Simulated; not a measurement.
# N8Be4Si4, LDA: a self-consistent calculation at fixed positions

Program: an electronic-structure code (development build), plane waves with its own PAW datasets. The cell matches entry 1535904 of the Crystallography Open Database, at 1.023 times its volume per atom.

## Input

Lengths are in Å, energies in eV and positions fractional. Keys for the starting density, mixing and convergence are left out.

```yaml
crystal:
  lattice:
    - [5.015424, 0.0, 0.0]
    - [0.0, 5.791369, 0.0]
    - [0.0, 0.0, 4.710085]
  atoms:
    - { symbol: "N", position: [0.083, 0.125, 0.376] }
    - { symbol: "N", position: [0.917, 0.875, 0.876] }
    - { symbol: "N", position: [0.417, 0.625, 0.876] }
    - { symbol: "N", position: [0.583, 0.375, 0.376] }
    - { symbol: Be, position: [0.083, 0.625, 0.0] }
    - { symbol: Be, position: [0.917, 0.375, 0.5] }
    - { symbol: Be, position: [0.417, 0.125, 0.5] }
    - { symbol: Be, position: [0.583, 0.875, 0.0] }
    - { symbol: "N", position: [0.083, 0.625, 0.376] }
    - { symbol: "N", position: [0.917, 0.375, 0.876] }
    - { symbol: "N", position: [0.417, 0.125, 0.876] }
    - { symbol: "N", position: [0.583, 0.875, 0.376] }
    - { symbol: Si, position: [0.083, 0.125, 0.0] }
    - { symbol: Si, position: [0.917, 0.875, 0.5] }
    - { symbol: Si, position: [0.417, 0.625, 0.5] }
    - { symbol: Si, position: [0.583, 0.375, 0.0] }
kpoints:
  mp_grid: { grid: [4, 3, 4], shift: [0.5, 0.5, 0.5] }
magnetization:
  spin_polarized: false
scf:
  occupations: { method: fermi_dirac }
  lower_state_search: "off"
hamiltonian:
  pseudopotentials: { kind: paw }
  xc: lda
basis:
  ecutwfc: 420
```

## Result

- Free energy: -5800.5955 eV per cell, -362.5372 eV per atom (its zero depends on the PAW datasets)
- Energy extrapolated to zero smearing: -5800.5955 eV per cell
- Valence electrons: 64
- k-points at the start of the run: 8
- Spin: not polarised

Electrons near each atom are the smooth valence density's integral over a sphere (radii in Å: N 1.02, Be 1.31, Si 1.40). The spheres may overlap, only waves up to 11 Å⁻¹ are summed, and the values aren't ionic charges.

| Atom | Electrons |
|---|---|
| N 1 | 5.23 |
| N 2 | 5.23 |
| N 3 | 5.23 |
| N 4 | 5.23 |
| Be 5 | 3.28 |
| Be 6 | 3.28 |
| Be 7 | 3.28 |
| Be 8 | 3.28 |
| N 9 | 5.22 |
| N 10 | 5.22 |
| N 11 | 5.22 |
| N 12 | 5.22 |
| Si 13 | 5.41 |
| Si 14 | 5.41 |
| Si 15 | 5.41 |
| Si 16 | 5.41 |

Long-wave Fourier components of the smooth valence density, as its integral over the cell times exp(-iG·r), in electrons:

| h k l | d, Å | Re | Im |
|---|---|---|---|
| 1 1 0 | 3.791 | 1.82 | 0.00 |
| 1 -1 0 | 3.791 | 1.82 | 0.00 |
| 0 1 1 | 3.654 | 0.01 | -1.97 |
| 0 1 -1 | 3.654 | -0.01 | -1.97 |
| 1 1 1 | 2.953 | -0.04 | -0.57 |
| 1 1 -1 | 2.953 | 0.04 | -0.57 |
| 1 -1 1 | 2.953 | -0.04 | -0.57 |
| 1 -1 -1 | 2.953 | 0.04 | -0.57 |
| 1 2 0 | 2.508 | -13.7 | 0.00 |
| 1 -2 0 | 2.508 | 13.7 | 0.00 |
| 2 0 0 | 2.508 | 13.9 | 0.00 |
| 0 0 2 | 2.355 | 2.88 | 22.2 |
| 2 1 0 | 2.301 | -0.12 | 0.00 |
| 2 -1 0 | 2.301 | 0.12 | 0.00 |

This state isn't known to be the ground state.
